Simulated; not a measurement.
# NdCuCrGa2, r2SCAN: a self-consistent calculation at fixed positions

Program: an electronic-structure code (development build), plane waves with its own PAW datasets. The cell is a crystal's, with a point defect. It was generated, and needn't be a real material.

## Input

Lengths are in Å, energies in eV and positions fractional. Keys for the starting density, mixing and convergence are left out.

```yaml
crystal:
  lattice:
    - [-0.021625, 4.086296, -0.023549]
    - [4.015998, -0.021625, 0.014304]
    - [1.979425, 2.061577, -4.954924]
  atoms:
    - { symbol: Nd, position: [0.562962, 0.57005, 0.854324] }
    - { symbol: Cu, position: [0.189454, 0.195932, 0.627033] }
    - { symbol: Cr, position: [0.955377, 0.969856, 0.087208] }
    - { symbol: Ga, position: [0.820607, 0.320423, 0.364167] }
    - { symbol: Ga, position: [0.319592, 0.819743, 0.367027] }
kpoints:
  mp_grid: { grid: [5, 5, 4], shift: [0.0, 0.0, 0.0] }
magnetization:
  spin_polarized: false
scf:
  occupations: { method: fermi_dirac }
  lower_state_search: standard
hamiltonian:
  pseudopotentials: { kind: paw }
  xc: r2scan
basis:
  ecutwfc: 500
```

## Result

- Free energy: -24936.7384 eV per cell, -4987.3477 eV per atom (its zero depends on the PAW datasets)
- Energy extrapolated to zero smearing: -24936.5310 eV per cell
- Valence electrons: 73
- k-points at the start of the run: 51
- Spin: not polarised

Electrons near each atom are the smooth valence density's integral over a sphere (radii in Å: Nd 1.40, Cu 1.40, Cr 1.40, Ga 1.40). The spheres may overlap, only waves up to 11 Å⁻¹ are summed, and the values aren't ionic charges.

| Atom | Electrons |
|---|---|
| Nd 1 | 11.60 |
| Cu 2 | 18.99 |
| Cr 3 | 13.59 |
| Ga 4 | 12.36 |
| Ga 5 | 12.34 |

Long-wave Fourier components of the smooth valence density, as its integral over the cell times exp(-iG·r), in electrons:

| h k l | d, Å | Re | Im |
|---|---|---|---|
| 0 0 1 | 4.950 | -10.3 | -2.56 |
| 1 0 1 | 3.792 | 9.71 | 7.56 |
| 1 0 0 | 3.761 | 8.60 | -8.61 |
| 0 1 0 | 3.730 | 8.28 | -9.39 |
| 0 1 1 | 3.712 | 9.56 | 6.60 |
| 1 -1 0 | 2.879 | 11.6 | 1.72 |
| 1 1 1 | 2.849 | 11.5 | -0.69 |
| 1 0 2 | 2.582 | -7.77 | -16.2 |
| 0 1 -1 | 2.558 | -7.13 | 16.1 |
| 1 0 -1 | 2.553 | -8.24 | 16.4 |
| 0 1 2 | 2.541 | -8.54 | -15.4 |
| 1 -1 1 | 2.503 | 11.3 | 21.8 |
| 0 0 2 | 2.475 | 0.12 | 0.37 |
| 1 -1 -1 | 2.475 | 11.5 | -20.8 |

This state isn't known to be the ground state.
